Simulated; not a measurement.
# Ce4Ge4Cr2H4, r2SCAN: a self-consistent calculation at fixed positions

Program: an electronic-structure code (development build), plane waves with its own PAW datasets. The cell is a stack of two films. It was generated, and needn't be a real material.

## Input

Lengths are in Å, energies in eV and positions fractional. Keys for the starting density, mixing and convergence are left out.

```yaml
crystal:
  lattice:
    - [3.582797, 0.003596, 0.020614]
    - [1.788284, -3.122376, 0.021301]
    - [0.127005, -0.078215, 22.301507]
  atoms:
    - { symbol: Ce, position: [0.781249, 0.135419, 0.147352] }
    - { symbol: Ce, position: [0.139105, 0.484074, 0.363513] }
    - { symbol: Ce, position: [0.430341, 0.833721, 0.566522] }
    - { symbol: Ce, position: [0.788197, 0.134586, 0.769657] }
    - { symbol: Ge, position: [0.16303, 0.458831, 0.05243] }
    - { symbol: Ge, position: [0.435474, 0.820032, 0.255763] }
    - { symbol: Ge, position: [0.809793, 0.139071, 0.466443] }
    - { symbol: Ge, position: [0.086172, 0.486002, 0.663022] }
    - { symbol: Cr, position: [0.010697, 0.59641, 0.878343] }
    - { symbol: Cr, position: [0.354979, 0.901718, 0.956243] }
    - { symbol: H, position: [0.30105, 0.975085, 0.895273] }
    - { symbol: H, position: [0.682739, 0.277808, 0.976923] }
    - { symbol: H, position: [0.640736, 0.312379, 0.862451] }
    - { symbol: H, position: [0.015287, 0.574344, 0.93546] }
kpoints:
  mp_grid: { grid: [6, 6, 1], shift: [0.5, 0.0, 0.5] }
magnetization:
  spin_polarized: false
scf:
  occupations: { method: fermi_dirac }
  lower_state_search: standard
hamiltonian:
  pseudopotentials: { kind: paw }
  xc: r2scan
basis:
  ecutwfc: 500
```

## Result

- Free energy: -50395.0646 eV per cell, -3599.6475 eV per atom (its zero depends on the PAW datasets)
- Energy extrapolated to zero smearing: -50394.6434 eV per cell
- Valence electrons: 136
- k-points at the start of the run: 18
- Spin: not polarised

Electrons near each atom are the smooth valence density's integral over a sphere (radii in Å: Ce 1.40, Ge 1.40, Cr 1.40, H 0.66). The spheres may overlap, only waves up to 11 Å⁻¹ are summed, and the values aren't ionic charges.

| Atom | Electrons |
|---|---|
| Ce 1 | 9.42 |
| Ce 2 | 9.39 |
| Ce 3 | 9.41 |
| Ce 4 | 9.42 |
| Ge 5 | 12.85 |
| Ge 6 | 12.78 |
| Ge 7 | 12.91 |
| Ge 8 | 12.92 |
| Cr 9 | 13.71 |
| Cr 10 | 13.49 |
| H 11 | 0.84 |
| H 12 | 0.59 |
| H 13 | 0.66 |
| H 14 | 0.95 |

Long-wave Fourier components of the smooth valence density, as its integral over the cell times exp(-iG·r), in electrons:

| h k l | d, Å | Re | Im |
|---|---|---|---|
| 0 0 1 | 22.300 | 8.61 | 4.02 |
| 0 0 2 | 11.150 | 9.14 | 4.48 |
| 0 0 3 | 7.433 | 3.58 | 8.36 |
| 0 0 4 | 5.575 | -0.22 | 8.39 |
| 0 0 5 | 4.460 | -10.5 | -12.6 |
| 0 0 6 | 3.717 | -5.75 | 3.20 |
| 0 0 7 | 3.186 | -7.80 | -0.44 |
| 0 1 0 | 3.124 | -5.32 | 4.55 |
| 1 0 0 | 3.111 | 12.5 | -12.4 |
| 1 1 0 | 3.105 | -9.74 | 4.12 |
| 0 1 1 | 3.097 | -4.57 | -1.46 |
| 0 1 -1 | 3.091 | -6.69 | 16.9 |
| 1 0 1 | 3.084 | 0.31 | 1.10 |
| 1 1 1 | 3.081 | -19.1 | -8.08 |

This state isn't known to be the ground state.
